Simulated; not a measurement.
# YbSi2Mn2, r2SCAN: a self-consistent calculation at fixed positions

Program: an electronic-structure code (development build), plane waves with its own PAW datasets. The cell is a known structure type with other elements put in, then strained and with its atoms displaced. It was generated, and needn't be a real material.

## Input

Lengths are in Å, energies in eV and positions fractional. Keys for the starting density, mixing and convergence are left out.

```yaml
crystal:
  lattice:
    - [-0.016838, 3.833205, 0.003943]
    - [3.844075, -0.016838, 0.015275]
    - [1.893251, 1.902927, -5.282715]
  atoms:
    - { symbol: Yb, position: [0.979316, 0.022614, 0.007354] }
    - { symbol: Si, position: [0.384297, 0.353568, 0.252657] }
    - { symbol: Si, position: [0.618898, 0.628044, 0.733941] }
    - { symbol: Mn, position: [0.750185, 0.224899, 0.50954] }
    - { symbol: Mn, position: [0.235513, 0.760477, 0.499616] }
kpoints:
  mp_grid: { grid: [5, 5, 4], shift: [0.5, 0.5, 0.5] }
magnetization:
  spin_polarized: true
scf:
  occupations: { method: fermi_dirac }
hamiltonian:
  pseudopotentials: { kind: paw }
  xc: r2scan
basis:
  ecutwfc: 500
```

## Result

- Free energy: -22894.2291 eV per cell, -4578.8458 eV per atom (its zero depends on the PAW datasets)
- Energy extrapolated to zero smearing: -22894.1537 eV per cell
- Valence electrons: 62
- k-points at the start of the run: 50
- Spin: collinear
- Total spin moment of the cell: about 4.4 μB

Electrons near each atom are the smooth valence density's integral over a sphere (radii in Å: Yb 1.40, Si 1.40, Mn 1.40). The spheres may overlap, only waves up to 11 Å⁻¹ are summed, and the values aren't ionic charges. The spin moments are the program's own, from other spheres that don't overlap.

| Atom | Electrons | Spin moment, μB |
|---|---|---|
| Yb 1 | 22.07 | 0.17 |
| Si 2 | 3.84 | -0.10 |
| Si 3 | 3.96 | -0.09 |
| Mn 4 | 15.01 | 2.14 |
| Mn 5 | 15.01 | 2.16 |

Long-wave Fourier components of the smooth valence density, as its integral over the cell times exp(-iG·r), in electrons:

| h k l | d, Å | Re | Im |
|---|---|---|---|
| 0 0 1 | 5.292 | -6.00 | -0.21 |
| 0 1 0 | 3.622 | 18.4 | -2.61 |
| 1 0 0 | 3.606 | 16.5 | 2.44 |
| 0 1 1 | 3.604 | 13.5 | -3.70 |
| 1 0 1 | 3.602 | 14.2 | 1.43 |
| 1 -1 0 | 2.726 | -2.84 | 4.05 |
| 1 1 1 | 2.702 | -2.50 | -1.96 |
| 0 0 2 | 2.646 | 32.6 | -2.65 |
| 0 1 -1 | 2.609 | 13.3 | -1.63 |
| 1 0 -1 | 2.599 | 15.4 | 2.54 |
| 1 0 2 | 2.593 | 18.1 | 0.62 |
| 0 1 2 | 2.589 | 16.4 | -3.33 |
| 1 -1 1 | 2.428 | 31.1 | 2.66 |
| 1 -1 -1 | 2.420 | 31.1 | 4.91 |

This state isn't known to be the ground state.
